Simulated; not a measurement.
# Nd2Pd2P2, PBE: a self-consistent calculation at fixed positions

Program: an electronic-structure code (development build), plane waves with its own PAW datasets. The cell matches entry 8103183 of the Crystallography Open Database, at 1.037 times its volume per atom.

## Input

Lengths are in Å, energies in eV and positions fractional. Keys for the starting density, mixing and convergence are left out.

```yaml
crystal:
  lattice:
    - [4.25675545, 0.0, 0.0]
    - [-2.12837773, 3.68645548, 0.0]
    - [0.0, 0.0, 7.74535176]
  atoms:
    - { symbol: Nd, position: [0.0, 0.0, 0.5], spin: 3.0 }
    - { symbol: Nd, position: [0.0, 0.0, 0.0], spin: 3.0 }
    - { symbol: Pd, position: [0.6667, 0.3333, 0.75], spin: 1.0 }
    - { symbol: Pd, position: [0.3334, 0.6667, 0.25], spin: 1.0 }
    - { symbol: P, position: [0.3333, 0.6667, 0.75] }
    - { symbol: P, position: [0.6666, 0.3333, 0.25] }
kpoints:
  mp_grid: { grid: [5, 5, 3], shift: [0.0, 0.0, 0.0] }
magnetization:
  spin_polarized: true
scf:
  occupations: { method: fermi_dirac, width: 0.0669 }
hamiltonian:
  pseudopotentials: { kind: paw }
  xc: pbe
basis:
  ecutwfc: 420
```

## Result

- Free energy: -30126.4946 eV per cell, -5021.0824 eV per atom (its zero depends on the PAW datasets)
- Energy extrapolated to zero smearing: -30126.4686 eV per cell
- Valence electrons: 74
- k-points at the start of the run: 38 (the crystal's symmetry wasn't imposed)
- Spin: collinear
- Total spin moment of the cell: about 6.2 μB

Electrons near each atom are the smooth valence density's integral over a sphere (radii in Å: Nd 1.40, Pd 1.40, P 1.39). The spheres may overlap, only waves up to 11 Å⁻¹ are summed, and the values aren't ionic charges. The spin moments are the program's own, from other spheres that don't overlap.

| Atom | Electrons | Spin moment, μB |
|---|---|---|
| Nd 1 | 11.52 | 3.16 |
| Nd 2 | 11.52 | 3.16 |
| Pd 3 | 17.49 | -0.07 |
| Pd 4 | 17.49 | -0.07 |
| P 5 | 4.70 | -0.05 |
| P 6 | 4.70 | -0.05 |

Long-wave Fourier components of the smooth valence density, as its integral over the cell times exp(-iG·r), in electrons:

| h k l | d, Å | Re | Im |
|---|---|---|---|
| 0 0 2 | 3.873 | -15.8 | 0.00 |
| 1 -1 0 | 3.687 | 0.36 | 0.00 |
| 1 0 0 | 3.687 | 0.36 | 0.00 |
| 0 1 0 | 3.687 | 0.37 | 0.00 |
| 1 -1 1 | 3.329 | 17.9 | -0.01 |
| 1 -1 -1 | 3.329 | -17.9 | 0.01 |
| 1 0 1 | 3.329 | -17.9 | 0.01 |
| 1 0 -1 | 3.329 | 17.9 | -0.01 |
| 0 1 1 | 3.329 | 17.9 | 0.00 |
| 0 1 -1 | 3.329 | -17.9 | 0.00 |
| 1 -1 2 | 2.670 | 23.0 | 0.00 |
| 1 -1 -2 | 2.670 | 23.0 | 0.00 |
| 1 0 2 | 2.670 | 23.0 | 0.00 |
| 1 0 -2 | 2.670 | 23.0 | 0.00 |

This state isn't known to be the ground state. An open f shell has many self-consistent states, and a run often ends in a higher one.
